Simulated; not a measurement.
# Al2Lu, a composed functional: a self-consistent calculation at fixed positions

Program: an electronic-structure code (development build), plane waves with its own PAW datasets. The cell is a known structure type with other elements put in, at an estimated volume, with no exact symmetry. It was generated, and needn't be a real material.

## Input

Lengths are in Å, energies in eV and positions fractional. Keys for the starting density, mixing and convergence are left out.

```yaml
crystal:
  lattice:
    - [4.38482684, 0.03047584, 0.03484186]
    - [-2.16602019, 3.81098801, -0.00294996]
    - [0.03304791, 0.01584894, 4.17465115]
  atoms:
    - { symbol: Al, position: [0.3139, 0.695272, 0.440468] }
    - { symbol: Al, position: [0.691428, 0.39746, 0.448842] }
    - { symbol: Lu, position: [0.982088, 0.952802, 0.037508] }
kpoints:
  mp_grid: { grid: [5, 5, 4], shift: [0.0, 0.0, 0.5] }
magnetization:
  spin_polarized: false
scf:
  occupations: { method: fermi_dirac }
  lower_state_search: "off"
hamiltonian:
  pseudopotentials: { kind: paw }
  xc: { exchange: r2scan, correlation: pbesol }
basis:
  ecutwfc: 500
```

## Result

- Free energy: -15840.6531 eV per cell, -5280.2177 eV per atom (its zero depends on the PAW datasets)
- Energy extrapolated to zero smearing: -15840.6357 eV per cell
- Valence electrons: 31
- k-points at the start of the run: 50
- Spin: not polarised

Electrons near each atom are the smooth valence density's integral over a sphere (radii in Å: Al 1.40, Lu 1.40). The spheres may overlap, only waves up to 11 Å⁻¹ are summed, and the values aren't ionic charges.

| Atom | Electrons |
|---|---|
| Al 1 | 2.24 |
| Al 2 | 2.25 |
| Lu 3 | 22.79 |

Long-wave Fourier components of the smooth valence density, as its integral over the cell times exp(-iG·r), in electrons:

| h k l | d, Å | Re | Im |
|---|---|---|---|
| 0 0 1 | 4.174 | 17.0 | -5.68 |
| 1 0 0 | 3.827 | 18.4 | 2.20 |
| 0 1 0 | 3.826 | 17.1 | 6.12 |
| 1 -1 0 | 3.782 | 17.8 | -3.90 |
| 1 0 1 | 2.846 | 16.7 | -1.95 |
| 0 1 1 | 2.831 | 17.0 | 1.02 |
| 1 -1 1 | 2.817 | 15.3 | -6.45 |
| 0 1 -1 | 2.810 | 14.4 | 8.04 |
| 1 0 -1 | 2.796 | 15.6 | 5.49 |
| 1 -1 -1 | 2.789 | 16.7 | 0.83 |
| 1 1 0 | 2.218 | 12.5 | 5.56 |
| 2 -1 0 | 2.192 | 13.4 | -1.05 |
| 1 -2 0 | 2.192 | 11.9 | -6.43 |
| 0 0 2 | 2.087 | 11.5 | -6.02 |

This state isn't known to be the ground state.
